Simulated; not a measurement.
# B3N6NaSr4, PBE: a self-consistent calculation at fixed positions

Program: an electronic-structure code (development build), plane waves with its own PAW datasets. The cell matches entry 8103450 of the Crystallography Open Database, at 0.997 times its volume per atom.

## Input

Lengths are in Å, energies in eV and positions fractional. Keys for the starting density, mixing and convergence are left out.

```yaml
crystal:
  lattice:
    - [-3.779982, 3.779982, 3.779982]
    - [3.779982, -3.779982, 3.779982]
    - [3.779982, 3.779982, -3.779982]
  atoms:
    - { symbol: B, position: [0.0, 0.5, 0.5] }
    - { symbol: B, position: [0.5, 0.0, 0.5] }
    - { symbol: B, position: [0.5, 0.5, 0.0] }
    - { symbol: "N", position: [0.0, 0.325, 0.325] }
    - { symbol: "N", position: [0.325, 0.0, 0.325] }
    - { symbol: "N", position: [0.0, 0.675, 0.675] }
    - { symbol: "N", position: [0.675, 0.0, 0.675] }
    - { symbol: "N", position: [0.325, 0.325, 0.0] }
    - { symbol: "N", position: [0.675, 0.675, 0.0] }
    - { symbol: Na, position: [0.0, 0.0, 0.0] }
    - { symbol: Sr, position: [0.5, 0.5, 0.5] }
    - { symbol: Sr, position: [0.5, 0.0, 0.0] }
    - { symbol: Sr, position: [0.0, 0.0, 0.5] }
    - { symbol: Sr, position: [0.0, 0.5, 0.0] }
kpoints:
  mp_grid: { grid: [4, 4, 4], shift: [0.5, 0.5, 0.5] }
magnetization:
  spin_polarized: false
scf:
  occupations: { method: fermi_dirac }
  lower_state_search: "off"
hamiltonian:
  pseudopotentials: { kind: paw }
  xc: pbe
basis:
  ecutwfc: 420
```

## Result

- Free energy: -18449.7134 eV per cell, -1317.8367 eV per atom (its zero depends on the PAW datasets)
- Energy extrapolated to zero smearing: -18449.7134 eV per cell
- Valence electrons: 88
- k-points at the start of the run: 6
- Spin: not polarised

Electrons near each atom are the smooth valence density's integral over a sphere (radii in Å: B 1.15, N 1.02, Na 1.40, Sr 1.40). The spheres may overlap, only waves up to 11 Å⁻¹ are summed, and the values aren't ionic charges.

| Atom | Electrons |
|---|---|
| B 1 | 4.57 |
| B 2 | 4.57 |
| B 3 | 4.57 |
| N 4 | 5.10 |
| N 5 | 5.10 |
| N 6 | 5.10 |
| N 7 | 5.10 |
| N 8 | 5.10 |
| N 9 | 5.10 |
| Na 10 | 8.51 |
| Sr 11 | 8.06 |
| Sr 12 | 8.06 |
| Sr 13 | 8.06 |
| Sr 14 | 8.06 |

Long-wave Fourier components of the smooth valence density, as its integral over the cell times exp(-iG·r), in electrons:

| h k l | d, Å | Re | Im |
|---|---|---|---|
| 0 0 1 | 5.346 | 6.66 | 0.00 |
| 0 1 0 | 5.346 | 6.66 | 0.00 |
| 0 1 -1 | 5.346 | 6.66 | 0.00 |
| 1 0 0 | 5.346 | 6.66 | 0.00 |
| 1 0 -1 | 5.346 | 6.66 | 0.00 |
| 1 -1 0 | 5.346 | 6.66 | 0.00 |
| 1 1 -1 | 3.780 | 0.58 | 0.00 |
| 1 -1 1 | 3.780 | 0.58 | 0.00 |
| 1 -1 -1 | 3.780 | 0.58 | 0.00 |
| 0 1 1 | 3.086 | -5.57 | 0.00 |
| 0 1 -2 | 3.086 | -5.57 | 0.00 |
| 0 2 -1 | 3.086 | -5.57 | 0.00 |
| 1 0 1 | 3.086 | -5.57 | 0.00 |
| 1 0 -2 | 3.086 | -5.57 | 0.00 |

This state isn't known to be the ground state.
